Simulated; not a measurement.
# Co2Hg2O6, a composed functional: a self-consistent calculation at fixed positions

Program: an electronic-structure code (development build), plane waves with its own PAW datasets. The cell is a known structure type with other elements put in, at an estimated volume. It was generated, and needn't be a real material.

## Input

Lengths are in Å, energies in eV and positions fractional. Keys for the starting density, mixing and convergence are left out.

```yaml
crystal:
  lattice:
    - [2.70575615, 4.68650399, 0.0]
    - [-2.70575615, 4.68650399, 0.0]
    - [0.0, -3.12433665, 4.84471982]
  atoms:
    - { symbol: Co, position: [0.2871, 0.2871, 0.8613] }
    - { symbol: Co, position: [0.7871, 0.7871, 0.3613] }
    - { symbol: Hg, position: [0.0, 0.0, 0.0] }
    - { symbol: Hg, position: [0.5, 0.5, 0.5] }
    - { symbol: O, position: [0.109, 0.3638, 0.1923] }
    - { symbol: O, position: [0.7195, 0.109, 0.1923] }
    - { symbol: O, position: [0.3638, 0.7195, 0.1923] }
    - { symbol: O, position: [0.2195, 0.8638, 0.6923] }
    - { symbol: O, position: [0.8638, 0.609, 0.6923] }
    - { symbol: O, position: [0.609, 0.2195, 0.6923] }
kpoints:
  mp_grid: { grid: [4, 4, 4], shift: [0.0, 0.0, 0.5] }
magnetization:
  spin_polarized: false
scf:
  occupations: { method: gaussian, width: 0.0114 }
  lower_state_search: "off"
hamiltonian:
  pseudopotentials: { kind: paw }
  xc: { exchange: rpw86, correlation: lyp }
basis:
  ecutwfc: 420
```

## Result

- Free energy: -41493.0676 eV per cell, -4149.3068 eV per atom (its zero depends on the PAW datasets)
- Energy extrapolated to zero smearing: -41493.0670 eV per cell
- Valence electrons: 110
- k-points at the start of the run: 10
- Spin: not polarised

Electrons near each atom are the smooth valence density's integral over a sphere (radii in Å: Co 1.39, Hg 1.40, O 0.95). The spheres may overlap, only waves up to 11 Å⁻¹ are summed, and the values aren't ionic charges.

| Atom | Electrons |
|---|---|
| Co 1 | 16.08 |
| Co 2 | 16.08 |
| Hg 3 | 19.06 |
| Hg 4 | 19.06 |
| O 5 | 5.60 |
| O 6 | 5.60 |
| O 7 | 5.60 |
| O 8 | 5.60 |
| O 9 | 5.60 |
| O 10 | 5.60 |

Long-wave Fourier components of the smooth valence density, as its integral over the cell times exp(-iG·r), in electrons:

| h k l | d, Å | Re | Im |
|---|---|---|---|
| 1 1 0 | 3.938 | 8.29 | 14.6 |
| 0 1 -1 | 3.938 | 8.29 | -14.6 |
| 1 0 -1 | 3.938 | 8.29 | -14.6 |
| 0 1 1 | 2.872 | 34.8 | -20.2 |
| 1 0 1 | 2.872 | 34.8 | -20.2 |
| 1 1 -2 | 2.872 | 34.8 | 20.2 |
| 1 2 -1 | 2.706 | 34.6 | 0.00 |
| 2 1 -1 | 2.706 | 34.6 | 0.00 |
| 1 -1 0 | 2.706 | 34.6 | 0.00 |
| 0 0 2 | 2.422 | -0.41 | 6.96 |
| 1 2 0 | 2.362 | 16.6 | 6.26 |
| 2 1 0 | 2.362 | -16.6 | -6.26 |
| 1 2 -2 | 2.362 | -16.6 | 6.26 |
| 1 -1 1 | 2.362 | 16.6 | 6.26 |

This state isn't known to be the ground state.
